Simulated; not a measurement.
# Pd2Nb, r2SCAN +U: a self-consistent calculation at fixed positions

Program: an electronic-structure code (development build), plane waves with its own PAW datasets. The cell is a known structure type with other elements put in, at an estimated volume. It was generated, and needn't be a real material.

## Input

Lengths are in Å, energies in eV and positions fractional. Keys for the starting density, mixing and convergence are left out.

```yaml
crystal:
  lattice:
    - [4.35351493, 0.0, 0.0]
    - [-2.17675746, 3.7702573, 0.0]
    - [0.0, 0.0, 2.56697536]
  atoms:
    - { symbol: Pd, position: [0.3333, 0.6667, 0.5], spin: 1.0 }
    - { symbol: Pd, position: [0.6666, 0.3333, 0.5], spin: 1.0 }
    - { symbol: Nb, position: [0.0, 0.0, 0.0], spin: 1.0 }
kpoints:
  mp_grid: { grid: [5, 5, 7], shift: [0.0, 0.0, 0.5] }
magnetization:
  spin_polarized: true
scf:
  occupations: { method: fermi_dirac }
  lower_state_search: "off"
hamiltonian:
  pseudopotentials: { kind: paw }
  xc: r2scan
  hubbard:
    projectors: all-electron-ortho-atomic
    sites:
      - { species: Nb, l: d, u_eff: 3.24 }
      - { species: Pd, l: d, u_eff: 2.06 }
basis:
  ecutwfc: 500
```

## Result

- Free energy: -18530.0999 eV per cell, -6176.7000 eV per atom (its zero depends on the PAW datasets)
- Energy extrapolated to zero smearing: -18530.0689 eV per cell
- Valence electrons: 49
- k-points at the start of the run: 36
- Spin: collinear
- Total spin moment of the cell: about 0.4 μB

Electrons near each atom are the smooth valence density's integral over a sphere (radii in Å: Pd 1.40, Nb 1.40). The spheres may overlap, only waves up to 11 Å⁻¹ are summed, and the values aren't ionic charges. The spin moments are the program's own, from other spheres that don't overlap.

| Atom | Electrons | Spin moment, μB |
|---|---|---|
| Pd 1 | 17.88 | -0.01 |
| Pd 2 | 17.88 | -0.01 |
| Nb 3 | 11.56 | 0.29 |

Long-wave Fourier components of the smooth valence density, as the integral over the cell of the density times exp(-iG·r), in electrons:

| h k l | d, Å | Re | Im |
|---|---|---|---|
| 0 1 0 | 3.770 | -5.18 | 0.00 |
| 1 0 0 | 3.770 | -5.18 | 0.00 |
| 1 -1 0 | 3.770 | -5.18 | 0.00 |
| 0 0 1 | 2.567 | -14.9 | 0.00 |
| 1 1 0 | 2.177 | 21.1 | 0.01 |
| 1 -2 0 | 2.177 | 21.1 | 0.01 |
| 2 -1 0 | 2.177 | 21.1 | 0.01 |
| 0 1 1 | 2.122 | 12.1 | 0.00 |
| 0 1 -1 | 2.122 | 12.1 | 0.00 |
| 1 0 1 | 2.122 | 12.1 | 0.00 |
| 1 0 -1 | 2.122 | 12.1 | 0.00 |
| 1 -1 1 | 2.122 | 12.1 | 0.00 |
| 1 -1 -1 | 2.122 | 12.1 | 0.00 |
| 0 2 0 | 1.885 | -3.38 | 0.00 |

This state isn't known to be the ground state.
